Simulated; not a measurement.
# F5LaVRb2, LDA: a self-consistent calculation at fixed positions

Program: an electronic-structure code (development build), plane waves with its own PAW datasets. The cell is a crystal's, with a point defect. It was generated, and needn't be a real material.

## Input

Lengths are in Å, energies in eV and positions fractional. Keys for the starting density, mixing and convergence are left out.

```yaml
crystal:
  lattice:
    - [0.025609, 4.310725, 4.257743]
    - [4.314171, 0.042836, 4.240516]
    - [4.319851, 4.299178, 0.037157]
  atoms:
    - { symbol: F, position: [0.77117, 0.231804, 0.223059] }
    - { symbol: F, position: [0.236647, 0.774382, 0.779575] }
    - { symbol: F, position: [0.788896, 0.243853, 0.732479] }
    - { symbol: F, position: [0.257628, 0.212459, 0.757144] }
    - { symbol: F, position: [0.79186, 0.76708, 0.215203] }
    - { symbol: La, position: [0.506538, 0.492905, 0.534217] }
    - { symbol: V, position: [0.009893, 0.008191, 0.999068] }
    - { symbol: Rb, position: [0.262692, 0.24237, 0.256395] }
    - { symbol: Rb, position: [0.754143, 0.734087, 0.769821] }
kpoints:
  mp_grid: { grid: [4, 4, 4], shift: [0.5, 0.5, 0.5] }
magnetization:
  spin_polarized: false
scf:
  occupations: { method: fermi_dirac }
  lower_state_search: "off"
hamiltonian:
  pseudopotentials: { kind: paw }
  xc: lda
basis:
  ecutwfc: 420
```

## Result

- Free energy: -19253.9486 eV per cell, -2139.3276 eV per atom (its zero depends on the PAW datasets)
- Energy extrapolated to zero smearing: -19253.7578 eV per cell
- Valence electrons: 77
- k-points at the start of the run: 32
- Spin: not polarised

Electrons near each atom are the smooth valence density's integral over a sphere (radii in Å: F 0.96, La 1.40, V 1.40, Rb 1.40). The spheres may overlap, only waves up to 11 Å⁻¹ are summed, and the values aren't ionic charges.

| Atom | Electrons |
|---|---|
| F 1 | 6.71 |
| F 2 | 6.73 |
| F 3 | 6.76 |
| F 4 | 6.74 |
| F 5 | 6.72 |
| La 6 | 8.50 |
| V 7 | 12.87 |
| Rb 8 | 7.49 |
| Rb 9 | 7.49 |

Long-wave Fourier components of the smooth valence density, as its integral over the cell times exp(-iG·r), in electrons:

| h k l | d, Å | Re | Im |
|---|---|---|---|
| 1 1 1 | 4.974 | 8.85 | 6.34 |
| 1 0 0 | 4.935 | 7.49 | 5.39 |
| 0 0 1 | 4.916 | 7.49 | 7.74 |
| 0 1 0 | 4.908 | 7.37 | -6.93 |
| 0 1 1 | 4.304 | 11.6 | 1.67 |
| 1 0 1 | 4.283 | 23.1 | -1.09 |
| 1 1 0 | 4.230 | 11.6 | -2.11 |
| 1 1 2 | 3.047 | 15.7 | -2.43 |
| 2 1 1 | 3.029 | 15.8 | -0.79 |
| 1 -1 0 | 3.025 | 15.5 | -2.38 |
| 1 2 1 | 3.024 | 5.61 | -2.16 |
| 1 0 -1 | 3.010 | 5.15 | 1.23 |
| 0 1 -1 | 2.991 | 15.3 | 2.44 |
| 1 2 2 | 2.602 | 1.22 | 5.65 |

This state isn't known to be the ground state.
